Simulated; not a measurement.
# Bi4Ce2Au2, PBE: a self-consistent calculation at fixed positions

Program: an electronic-structure code (development build), plane waves with its own PAW datasets. The cell is disordered. It was generated, and needn't be a real material.

## Input

Lengths are in Å, energies in eV and positions fractional. Keys for the starting density, mixing and convergence are left out.

```yaml
crystal:
  lattice:
    - [6.462885, 1.077922, -1.521799]
    - [-1.197928, 6.179004, 0.142272]
    - [0.431285, 0.758316, 5.395582]
  atoms:
    - { symbol: Bi, position: [0.548587, 0.597777, 0.443206] }
    - { symbol: Bi, position: [0.784169, 0.00414, 0.226919] }
    - { symbol: Ce, position: [0.307024, 0.972348, 0.052444] }
    - { symbol: Ce, position: [0.142605, 0.298951, 0.468073] }
    - { symbol: Bi, position: [0.107925, 0.783602, 0.558095] }
    - { symbol: Bi, position: [0.401468, 0.49591, 0.930472] }
    - { symbol: Au, position: [0.660979, 0.076831, 0.701302] }
    - { symbol: Au, position: [0.815572, 0.566778, 0.082069] }
kpoints:
  mp_grid: { grid: [3, 3, 4], shift: [0.0, 0.5, 0.0] }
magnetization:
  spin_polarized: false
scf:
  occupations: { method: fermi_dirac }
  lower_state_search: "off"
hamiltonian:
  pseudopotentials: { kind: paw }
  xc: pbe
basis:
  ecutwfc: 420
```

## Result

- Free energy: -89035.9528 eV per cell, -11129.4941 eV per atom (its zero depends on the PAW datasets)
- Energy extrapolated to zero smearing: -89035.6721 eV per cell
- Valence electrons: 122
- k-points at the start of the run: 19
- Spin: not polarised

Electrons near each atom are the smooth valence density's integral over a sphere (radii in Å: Bi 1.40, Ce 1.40, Au 1.40). The spheres may overlap, only waves up to 11 Å⁻¹ are summed, and the values aren't ionic charges.

| Atom | Electrons |
|---|---|
| Bi 1 | 12.92 |
| Bi 2 | 12.93 |
| Ce 3 | 9.39 |
| Ce 4 | 9.37 |
| Bi 5 | 13.01 |
| Bi 6 | 13.02 |
| Au 7 | 17.76 |
| Au 8 | 17.79 |

Long-wave Fourier components of the smooth valence density, as its integral over the cell times exp(-iG·r), in electrons:

| h k l | d, Å | Re | Im |
|---|---|---|---|
| 1 0 0 | 6.673 | -9.63 | 14.6 |
| 0 1 0 | 6.230 | -1.81 | 10.8 |
| 0 0 1 | 5.369 | -0.88 | -3.65 |
| 1 -1 0 | 4.583 | 3.93 | 2.68 |
| 1 1 0 | 4.525 | 5.79 | 10.3 |
| 1 0 -1 | 4.457 | -13.2 | 16.6 |
| 0 1 1 | 4.383 | -2.13 | 5.68 |
| 1 0 1 | 3.954 | 2.90 | -3.42 |
| 1 -1 -1 | 3.862 | 3.02 | 1.59 |
| 0 1 -1 | 3.810 | -15.5 | -6.87 |
| 1 1 1 | 3.493 | -26.3 | -0.59 |
| 1 1 -1 | 3.427 | 8.39 | -13.9 |
| 2 0 0 | 3.337 | -15.6 | -5.49 |
| 1 -1 1 | 3.202 | -2.08 | -23.3 |

This state isn't known to be the ground state.
